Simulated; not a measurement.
# As2Fe2Li2, revPBE: a self-consistent calculation at fixed positions

Program: an electronic-structure code (development build), plane waves with its own PAW datasets. The cell is a crystal's, with a point defect. It was generated, and needn't be a real material.

## Input

Lengths are in Å, energies in eV and positions fractional. Keys for the starting density, mixing and convergence are left out.

```yaml
crystal:
  lattice:
    - [3.713586, 0.018204, -0.058219]
    - [0.018204, 3.884308, 0.01199]
    - [-0.097579, 0.020096, 6.533859]
  atoms:
    - { symbol: As, position: [0.290539, 0.281269, 0.236074] }
    - { symbol: Fe, position: [0.781411, 0.779441, 0.738321] }
    - { symbol: As, position: [0.743753, 0.19608, 0.993954] }
    - { symbol: Fe, position: [0.247935, 0.718537, 0.014361] }
    - { symbol: Li, position: [0.286097, 0.236947, 0.665088] }
    - { symbol: Li, position: [0.667245, 0.729299, 0.322128] }
kpoints:
  mp_grid: { grid: [5, 5, 3], shift: [0.5, 0.5, 0.5] }
magnetization:
  spin_polarized: false
scf:
  occupations: { method: fermi_dirac }
  lower_state_search: "off"
hamiltonian:
  pseudopotentials: { kind: paw }
  xc: revpbe
basis:
  ecutwfc: 420
```

## Result

- Free energy: -19096.2538 eV per cell, -3182.7090 eV per atom (its zero depends on the PAW datasets)
- Energy extrapolated to zero smearing: -19096.1019 eV per cell
- Valence electrons: 68
- k-points at the start of the run: 38
- Spin: not polarised

Electrons near each atom are the smooth valence density's integral over a sphere (radii in Å: As 1.40, Fe 1.40, Li 1.40). The spheres may overlap, only waves up to 11 Å⁻¹ are summed, and the values aren't ionic charges.

| Atom | Electrons |
|---|---|
| As 1 | 14.40 |
| Fe 2 | 15.48 |
| As 3 | 14.34 |
| Fe 4 | 15.89 |
| Li 5 | 2.77 |
| Li 6 | 2.97 |

Long-wave Fourier components of the smooth valence density, as the integral over the cell of the density times exp(-iG·r), in electrons:

| h k l | d, Å | Re | Im |
|---|---|---|---|
| 0 0 1 | 6.531 | 25.9 | 0.34 |
| 0 1 0 | 3.884 | 1.34 | 3.23 |
| 1 0 0 | 3.712 | -2.19 | -0.24 |
| 0 1 1 | 3.348 | -16.6 | 5.30 |
| 0 1 -1 | 3.329 | 18.2 | -4.85 |
| 1 0 -1 | 3.271 | 20.3 | -8.41 |
| 0 0 2 | 3.266 | -2.16 | -5.04 |
| 1 0 1 | 3.186 | -20.0 | 2.53 |
| 1 1 0 | 2.697 | -2.18 | 13.0 |
| 1 -1 0 | 2.671 | 3.77 | 4.20 |
| 1 1 -1 | 2.509 | 20.5 | 8.14 |
| 0 1 2 | 2.507 | 0.39 | 0.29 |
| 1 -1 -1 | 2.495 | -20.4 | 2.45 |
| 0 1 -2 | 2.492 | 1.21 | -0.48 |

This state isn't known to be the ground state. Spin polarisation was switched off, and a magnetic state may lie much lower.
